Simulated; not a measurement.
# Te4Pr2Se2Bi, PBE: a self-consistent calculation at fixed positions

Program: an electronic-structure code (development build), plane waves with its own PAW datasets. The cell is a crystal's, with a point defect. It was generated, and needn't be a real material.

## Input

Lengths are in Å, energies in eV and positions fractional. Keys for the starting density, mixing and convergence are left out.

```yaml
crystal:
  lattice:
    - [4.517951, -0.033035, -0.003781]
    - [2.356118, -13.193682, -0.10723]
    - [0.00378, -0.035814, -4.613114]
  atoms:
    - { symbol: Te, position: [0.556746, 0.848317, 0.725989] }
    - { symbol: Te, position: [0.433984, 0.142645, 0.253848] }
    - { symbol: Te, position: [0.936443, 0.149401, 0.761456] }
    - { symbol: Te, position: [0.065249, 0.86519, 0.253568] }
    - { symbol: Pr, position: [0.179454, 0.647541, 0.748386] }
    - { symbol: Pr, position: [0.841839, 0.364107, 0.252494] }
    - { symbol: Se, position: [0.302317, 0.408403, 0.759692] }
    - { symbol: Se, position: [0.673186, 0.588351, 0.253514] }
    - { symbol: Bi, position: [0.822275, 0.980744, 0.578727] }
kpoints:
  mp_grid: { grid: [4, 2, 4], shift: [0.5, 0.5, 0.5] }
magnetization:
  spin_polarized: false
scf:
  occupations: { method: fermi_dirac }
  lower_state_search: "off"
hamiltonian:
  pseudopotentials: { kind: paw }
  xc: pbe
basis:
  ecutwfc: 420
```

## Result

- Free energy: -65123.0061 eV per cell, -7235.8896 eV per atom (its zero depends on the PAW datasets)
- Energy extrapolated to zero smearing: -65122.4217 eV per cell
- Valence electrons: 137
- k-points at the start of the run: 16
- Spin: not polarised

Electrons near each atom are the smooth valence density's integral over a sphere (radii in Å: Te 1.40, Pr 1.40, Se 1.40, Bi 1.40). The spheres may overlap, only waves up to 11 Å⁻¹ are summed, and the values aren't ionic charges.

| Atom | Electrons |
|---|---|
| Te 1 | 14.36 |
| Te 2 | 14.06 |
| Te 3 | 14.17 |
| Te 4 | 14.43 |
| Pr 5 | 10.29 |
| Pr 6 | 10.29 |
| Se 7 | 14.94 |
| Se 8 | 14.97 |
| Bi 9 | 13.51 |

Long-wave Fourier components of the smooth valence density, as its integral over the cell times exp(-iG·r), in electrons:

| h k l | d, Å | Re | Im |
|---|---|---|---|
| 0 1 0 | 13.175 | 10.4 | 1.67 |
| 0 2 0 | 6.587 | 6.85 | 3.79 |
| 0 0 1 | 4.613 | -10.9 | 5.07 |
| 1 1 0 | 4.463 | 6.10 | 6.87 |
| 1 0 0 | 4.442 | 2.21 | 7.56 |
| 0 3 0 | 4.392 | -16.1 | 3.36 |
| 0 1 1 | 4.375 | -10.2 | 0.28 |
| 0 1 -1 | 4.332 | -10.8 | -7.98 |
| 1 2 0 | 4.042 | 6.25 | 13.0 |
| 1 -1 0 | 3.994 | 11.7 | 10.6 |
| 0 2 1 | 3.807 | -16.6 | -3.74 |
| 0 2 -1 | 3.751 | 1.44 | -3.20 |
| 1 3 0 | 3.455 | -9.20 | 8.18 |
| 1 -2 0 | 3.405 | -7.19 | 4.07 |

This state isn't known to be the ground state.
